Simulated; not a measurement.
# O4Nb2Fe2Cl2, PBE: a self-consistent calculation at fixed positions

Program: an electronic-structure code (development build), plane waves with its own PAW datasets. The cell is a known structure type with other elements put in, at an estimated volume. It was generated, and needn't be a real material.

## Input

Lengths are in Å, energies in eV and positions fractional. Keys for the starting density, mixing and convergence are left out.

```yaml
crystal:
  lattice:
    - [0.0, 3.681575, 0.0]
    - [4.808264, -1.840787, 0.0]
    - [1.960246, 0.0, -8.146225]
  atoms:
    - { symbol: O, position: [0.6815, 0.363, 0.9461] }
    - { symbol: O, position: [0.3185, 0.637, 0.0539] }
    - { symbol: Nb, position: [0.6079, 0.2158, 0.7065] }
    - { symbol: Nb, position: [0.3921, 0.7842, 0.2935] }
    - { symbol: Fe, position: [0.1372, 0.2744, 0.9999] }
    - { symbol: Fe, position: [0.8628, 0.7256, 0.0001] }
    - { symbol: Cl, position: [0.3354, 0.6708, 0.6245] }
    - { symbol: Cl, position: [0.6646, 0.3292, 0.3755] }
    - { symbol: O, position: [0.0253, 0.0506, 0.8367] }
    - { symbol: O, position: [0.9747, 0.9494, 0.1633] }
kpoints:
  mp_grid: { grid: [5, 4, 3], shift: [0.0, 0.0, 0.0] }
magnetization:
  spin_polarized: false
scf:
  occupations: { method: fermi_dirac }
  lower_state_search: "off"
hamiltonian:
  pseudopotentials: { kind: paw }
  xc: pbe
basis:
  ecutwfc: 420
```

## Result

- Free energy: -22492.7150 eV per cell, -2249.2715 eV per atom (its zero depends on the PAW datasets)
- Energy extrapolated to zero smearing: -22492.4937 eV per cell
- Valence electrons: 96
- k-points at the start of the run: 31
- Spin: not polarised

Electrons near each atom are the smooth valence density's integral over a sphere (radii in Å: O 0.95, Nb 1.40, Fe 1.40, Cl 1.28). The spheres may overlap, only waves up to 11 Å⁻¹ are summed, and the values aren't ionic charges.

| Atom | Electrons |
|---|---|
| O 1 | 5.73 |
| O 2 | 5.73 |
| Nb 3 | 11.11 |
| Nb 4 | 11.11 |
| Fe 5 | 16.88 |
| Fe 6 | 16.88 |
| Cl 7 | 6.22 |
| Cl 8 | 6.22 |
| O 9 | 5.74 |
| O 10 | 5.74 |

Long-wave Fourier components of the smooth valence density, as its integral over the cell times exp(-iG·r), in electrons:

| h k l | d, Å | Re | Im |
|---|---|---|---|
| 0 0 1 | 8.146 | 31.9 | 0.00 |
| 0 1 0 | 4.675 | -1.90 | 0.00 |
| 0 1 1 | 4.539 | 13.7 | 0.00 |
| 0 0 2 | 4.073 | 14.5 | 0.00 |
| 0 1 -1 | 3.698 | -18.0 | 0.00 |
| 0 1 2 | 3.504 | -9.07 | 0.00 |
| 1 0 0 | 3.426 | 5.26 | 0.00 |
| 1 -1 0 | 3.426 | 5.26 | 0.00 |
| 1 0 1 | 3.259 | 16.6 | 0.00 |
| 1 -1 -1 | 3.259 | 16.6 | 0.00 |
| 1 0 -1 | 3.065 | 27.0 | 0.00 |
| 1 -1 1 | 3.065 | 27.0 | 0.00 |
| 0 1 -2 | 2.767 | -19.1 | 0.00 |
| 1 0 2 | 2.740 | 10.8 | 0.00 |

This state isn't known to be the ground state.
